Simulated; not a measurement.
# LaSnB2F6, r2SCAN with spin-orbit coupling: a self-consistent calculation at fixed positions

Program: an electronic-structure code (development build), plane waves with its own PAW datasets. The cell is a known structure type with other elements put in, at an estimated volume. It was generated, and needn't be a real material.

## Input

Lengths are in Å, energies in eV and positions fractional. Keys for the starting density, mixing and convergence are left out.

```yaml
crystal:
  lattice:
    - [2.59078, 4.487361, 0.0]
    - [-2.59078, 4.487361, 0.0]
    - [-2.59078, 1.495784, 5.716995]
  atoms:
    - { symbol: La, position: [0.0, 0.0, 0.0] }
    - { symbol: Sn, position: [0.5, 0.0, 0.5] }
    - { symbol: B, position: [0.2395, 0.521, 0.7185] }
    - { symbol: B, position: [0.7605, 0.479, 0.2815] }
    - { symbol: F, position: [0.508, 0.219, 0.7251] }
    - { symbol: F, position: [0.273, 0.7829, 0.7251] }
    - { symbol: F, position: [0.9441, 0.5479, 0.7251] }
    - { symbol: F, position: [0.492, 0.781, 0.2749] }
    - { symbol: F, position: [0.727, 0.2171, 0.2749] }
    - { symbol: F, position: [0.0559, 0.4521, 0.2749] }
kpoints:
  mp_grid: { grid: [4, 5, 3], shift: [0.0, 0.0, 0.0] }
magnetization:
  noncollinear: true
  spin_orbit: true
scf:
  occupations: { method: fermi_dirac, width: 0.0291 }
hamiltonian:
  pseudopotentials: { kind: paw_fr }
  xc: r2scan
basis:
  ecutwfc: 500
```

## Result

- Free energy: -17443.3187 eV per cell, -1744.3319 eV per atom (its zero depends on the PAW datasets)
- Energy extrapolated to zero smearing: -17443.3088 eV per cell
- Valence electrons: 73
- k-points at the start of the run: 31
- Spin: spinor wavefunctions, with every site's spin moment under 0.01 μB

Electrons near each atom are the smooth valence density's integral over a sphere (radii in Å: La 1.40, Sn 1.40, B 1.15, F 0.96). The spheres may overlap, only waves up to 11 Å⁻¹ are summed, and the values aren't ionic charges.

| Atom | Electrons |
|---|---|
| La 1 | 8.20 |
| Sn 2 | 12.39 |
| B 3 | 4.27 |
| B 4 | 4.27 |
| F 5 | 6.85 |
| F 6 | 6.85 |
| F 7 | 6.85 |
| F 8 | 6.85 |
| F 9 | 6.85 |
| F 10 | 6.85 |

Long-wave Fourier components of the smooth valence density, as its integral over the cell times exp(-iG·r), in electrons:

| h k l | d, Å | Re | Im |
|---|---|---|---|
| 0 0 1 | 5.717 | -10.6 | 0.00 |
| 0 1 1 | 4.341 | -6.25 | 0.00 |
| 1 0 0 | 4.341 | -6.26 | 0.00 |
| 1 1 0 | 4.341 | -6.25 | 0.00 |
| 0 1 0 | 3.976 | 5.48 | 0.00 |
| 1 0 -1 | 3.976 | 5.49 | 0.00 |
| 1 1 1 | 3.976 | 5.49 | 0.00 |
| 0 1 2 | 3.100 | 21.5 | 0.00 |
| 1 0 1 | 3.100 | 21.5 | 0.00 |
| 1 1 -1 | 3.100 | 21.5 | 0.00 |
| 0 0 2 | 2.858 | -19.8 | 0.00 |
| 0 1 -1 | 2.725 | 0.28 | 0.00 |
| 1 0 -2 | 2.725 | 0.28 | 0.00 |
| 1 1 2 | 2.725 | 0.28 | 0.00 |

A later search on this cell and these settings reached a state 60 meV per atom lower, so the state above isn't the ground state.
